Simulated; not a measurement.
# Y2InTaO6, HSE06: a self-consistent calculation at fixed positions

Program: an electronic-structure code (development build), plane waves with its own PAW datasets. The cell is a known structure type with other elements put in, at an estimated volume. It was generated, and needn't be a real material.

## Input

Lengths are in Å, energies in eV and positions fractional. Keys for the starting density, mixing and convergence are left out.

```yaml
crystal:
  lattice:
    - [0.0, 5.719246, 0.0]
    - [5.719246, 0.0, 0.0]
    - [2.859623, 2.859623, -4.054585]
  atoms:
    - { symbol: "Y", position: [0.75, 0.25, 0.5] }
    - { symbol: "Y", position: [0.25, 0.75, 0.5] }
    - { symbol: In, position: [0.0, 0.0, 0.0] }
    - { symbol: Ta, position: [0.5, 0.5, 0.0] }
    - { symbol: O, position: [0.2641, 0.2641, 0.4718] }
    - { symbol: O, position: [0.7359, 0.7359, 0.5282] }
    - { symbol: O, position: [0.28, 0.2229, 0.0] }
    - { symbol: O, position: [0.2229, 0.72, 0.0] }
    - { symbol: O, position: [0.72, 0.7771, 0.0] }
    - { symbol: O, position: [0.7771, 0.28, 0.0] }
kpoints:
  mp_grid: { grid: [2, 2, 3], shift: [0, 0, 0] }
magnetization:
  spin_polarized: false
scf:
  occupations: { method: methfessel_paxton, width: 0.0353 }
hamiltonian:
  pseudopotentials: { kind: paw }
  xc: hse06
basis:
  ecutwfc: 420
```

## Result

The hybrid ran on the mesh above. Its free energy and density were then corrected to a 4×4×5 mesh, by adding the change that a PBE run showed between the two meshes.

- Free energy: -26646.8707 eV per cell, -2664.6871 eV per atom (its zero depends on the PAW datasets)
- Valence electrons: 84
- k-points at the start of the run: 8
- Spin: not polarised

Electrons near each atom are the smooth valence density's integral over a sphere (radii in Å: Y 1.40, In 1.40, Ta 1.40, O 0.95). The spheres may overlap, only waves up to 11 Å⁻¹ are summed, and the values aren't ionic charges.

| Atom | Electrons |
|---|---|
| Y 1 | 8.63 |
| Y 2 | 8.63 |
| In 3 | 12.05 |
| Ta 4 | 12.09 |
| O 5 | 5.79 |
| O 6 | 5.79 |
| O 7 | 5.77 |
| O 8 | 5.77 |
| O 9 | 5.77 |
| O 10 | 5.77 |

Long-wave Fourier components of the smooth valence density, as its integral over the cell times exp(-iG·r), in electrons:

| h k l | d, Å | Re | Im |
|---|---|---|---|
| 0 1 0 | 4.674 | -0.52 | 0.00 |
| 0 1 1 | 4.674 | -0.55 | 0.00 |
| 1 0 0 | 4.674 | -0.53 | 0.00 |
| 1 0 1 | 4.674 | -0.54 | 0.00 |
| 0 0 1 | 4.055 | 14.8 | 0.00 |
| 1 1 1 | 4.044 | 13.8 | 0.00 |
| 1 -1 0 | 4.044 | 13.8 | 0.00 |
| 1 1 0 | 2.863 | 13.9 | 0.00 |
| 1 1 2 | 2.863 | 14.0 | 0.00 |
| 1 -1 1 | 2.863 | 13.9 | 0.00 |
| 1 -1 -1 | 2.863 | 13.9 | 0.00 |
| 0 2 1 | 2.860 | 15.4 | 0.00 |
| 2 0 1 | 2.860 | 15.4 | 0.00 |
| 0 1 2 | 2.444 | 3.19 | 0.00 |

This state isn't known to be the ground state.
